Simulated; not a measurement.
# V2La2Se2O2, PBEsol +U: a self-consistent calculation at fixed positions

Program: an electronic-structure code (development build), plane waves with its own PAW datasets. The cell is a known structure type with other elements put in, at an estimated volume. It was generated, and needn't be a real material.

## Input

Lengths are in Å, energies in eV and positions fractional. Keys for the starting density, mixing and convergence are left out.

```yaml
crystal:
  lattice:
    - [4.049137, 0.0, 0.0]
    - [0.0, 4.049137, 0.0]
    - [0.0, 0.0, 8.758602]
  atoms:
    - { symbol: V, position: [0.25, 0.75, 0.5], spin: 2.0 }
    - { symbol: V, position: [0.75, 0.25, 0.5], spin: 2.0 }
    - { symbol: La, position: [0.25, 0.25, 0.1398], spin: 0.0 }
    - { symbol: La, position: [0.75, 0.75, 0.8602], spin: 0.0 }
    - { symbol: Se, position: [0.25, 0.25, 0.6698], spin: 0.0 }
    - { symbol: Se, position: [0.75, 0.75, 0.3302], spin: 0.0 }
    - { symbol: O, position: [0.25, 0.75, 0.0], spin: 0.0 }
    - { symbol: O, position: [0.75, 0.25, 0.0], spin: 0.0 }
kpoints:
  mp_grid: { grid: [5, 5, 2], shift: [0.0, 0.0, 0.0] }
magnetization:
  spin_polarized: true
scf:
  occupations: { method: fermi_dirac, width: 0.0116 }
hamiltonian:
  pseudopotentials: { kind: paw }
  xc: pbesol
  hubbard:
    projectors: all-electron-ortho-atomic
    sites: [{ species: V, l: d, u_eff: 5.08 }]
    double_counting: amf
basis:
  ecutwfc: 420
```

## Result

- Free energy: -30077.3759 eV per cell, -3759.6720 eV per atom (its zero depends on the PAW datasets)
- Energy extrapolated to zero smearing: -30077.3759 eV per cell
- Valence electrons: 92
- k-points at the start of the run: 26 (the crystal's symmetry wasn't imposed)
- Spin: collinear, with every site's spin moment under 0.01 μB

Electrons near each atom are the smooth valence density's integral over a sphere (radii in Å: V 1.40, La 1.40, Se 1.40, O 0.95). The spheres may overlap, only waves up to 11 Å⁻¹ are summed, and the values aren't ionic charges.

| Atom | Electrons |
|---|---|
| V 1 | 12.31 |
| V 2 | 12.31 |
| La 3 | 8.32 |
| La 4 | 8.32 |
| Se 5 | 15.31 |
| Se 6 | 15.31 |
| O 7 | 5.69 |
| O 8 | 5.69 |

Long-wave Fourier components of the smooth valence density, as its integral over the cell times exp(-iG·r), in electrons:

| h k l | d, Å | Re | Im |
|---|---|---|---|
| 0 0 1 | 8.759 | -15.2 | 0.00 |
| 0 0 2 | 4.379 | 15.0 | 0.00 |
| 0 1 1 | 3.675 | 13.1 | -0.05 |
| 0 1 -1 | 3.675 | -13.1 | 0.05 |
| 1 0 1 | 3.675 | 13.1 | 0.00 |
| 1 0 -1 | 3.675 | -13.1 | 0.00 |
| 0 1 2 | 2.973 | -26.1 | 0.09 |
| 0 1 -2 | 2.973 | 26.1 | -0.09 |
| 1 0 2 | 2.973 | -26.2 | 0.00 |
| 1 0 -2 | 2.973 | 26.2 | 0.00 |
| 0 0 3 | 2.920 | 7.11 | 0.00 |
| 1 1 0 | 2.863 | -3.50 | -0.08 |
| 1 -1 0 | 2.863 | 3.50 | -0.08 |
| 1 1 1 | 2.721 | -1.68 | 0.06 |

This state isn't known to be the ground state.
